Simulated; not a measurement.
# Sn2Rb4Au7, r2SCAN: a self-consistent calculation at fixed positions

Program: an electronic-structure code (development build), plane waves with its own PAW datasets. The cell is a slab in vacuum. It was generated, and needn't be a real material.

## Input

Lengths are in Å, energies in eV and positions fractional. Keys for the starting density, mixing and convergence are left out.

```yaml
crystal:
  lattice:
    - [10.686533, 0.0, 0.0]
    - [2.4333, -6.251392, 0.0]
    - [0.0, 0.0, 17.716075]
  atoms:
    - { symbol: Sn, position: [0.293598, 0.297382, 0.185201] }
    - { symbol: Sn, position: [0.584962, 0.111329, 0.205797] }
    - { symbol: Rb, position: [0.376966, 0.753858, 0.278384] }
    - { symbol: Rb, position: [0.509506, 0.659521, 0.092583] }
    - { symbol: Au, position: [0.981828, 0.026661, 0.046233] }
    - { symbol: Au, position: [0.669564, 0.7984, 0.277398] }
    - { symbol: Au, position: [0.673113, 0.324231, 0.272143] }
    - { symbol: Au, position: [0.738711, 0.033014, 0.101159] }
    - { symbol: Au, position: [0.186105, 0.631046, 0.085113] }
    - { symbol: Au, position: [0.14738, 0.368698, 0.292774] }
    - { symbol: Au, position: [0.183836, 0.041644, 0.08274] }
    - { symbol: Rb, position: [0.980582, 0.92027, 0.247942] }
    - { symbol: Rb, position: [0.880122, 0.518488, 0.12837] }
kpoints:
  mp_grid: { grid: [2, 3, 1], shift: [0.5, 0.5, 0.0] }
magnetization:
  spin_polarized: false
scf:
  occupations: { method: fermi_dirac, width: 0.1268 }
  lower_state_search: "off"
hamiltonian:
  pseudopotentials: { kind: paw }
  xc: r2scan
basis:
  ecutwfc: 500
```

## Result

- Free energy: -117330.7375 eV per cell, -9025.4413 eV per atom (its zero depends on the PAW datasets)
- Energy extrapolated to zero smearing: -117330.6322 eV per cell
- Valence electrons: 197
- k-points at the start of the run: 3
- Spin: not polarised

Electrons near each atom are the smooth valence density's integral over a sphere (radii in Å: Sn 1.40, Rb 1.40, Au 1.40). The spheres may overlap, only waves up to 11 Å⁻¹ are summed, and the values aren't ionic charges.

| Atom | Electrons |
|---|---|
| Sn 1 | 12.35 |
| Sn 2 | 12.88 |
| Rb 3 | 7.46 |
| Rb 4 | 7.45 |
| Au 5 | 18.03 |
| Au 6 | 17.95 |
| Au 7 | 17.97 |
| Au 8 | 17.94 |
| Au 9 | 17.80 |
| Au 10 | 17.89 |
| Au 11 | 18.02 |
| Rb 12 | 7.45 |
| Rb 13 | 7.46 |

Long-wave Fourier components of the smooth valence density, as its integral over the cell times exp(-iG·r), in electrons:

| h k l | d, Å | Re | Im |
|---|---|---|---|
| 0 0 1 | 17.716 | 75.8 | -145 |
| 1 0 0 | 9.959 | 10.2 | -0.30 |
| 0 0 2 | 8.858 | -44.2 | -67.1 |
| 1 0 1 | 8.681 | 28.9 | -4.55 |
| 1 0 -1 | 8.681 | 15.7 | -18.1 |
| 1 0 2 | 6.619 | 22.8 | -31.5 |
| 1 0 -2 | 6.619 | 43.6 | -6.81 |
| 1 1 0 | 6.452 | 6.35 | 19.8 |
| 0 1 0 | 6.251 | 25.3 | -11.9 |
| 1 1 1 | 6.063 | 41.4 | 19.8 |
| 1 1 -1 | 6.063 | 6.97 | 0.40 |
| 0 0 3 | 5.905 | 8.55 | -6.92 |
| 0 1 1 | 5.895 | 16.3 | -6.28 |
| 0 1 -1 | 5.895 | 43.3 | 9.48 |

This state isn't known to be the ground state.
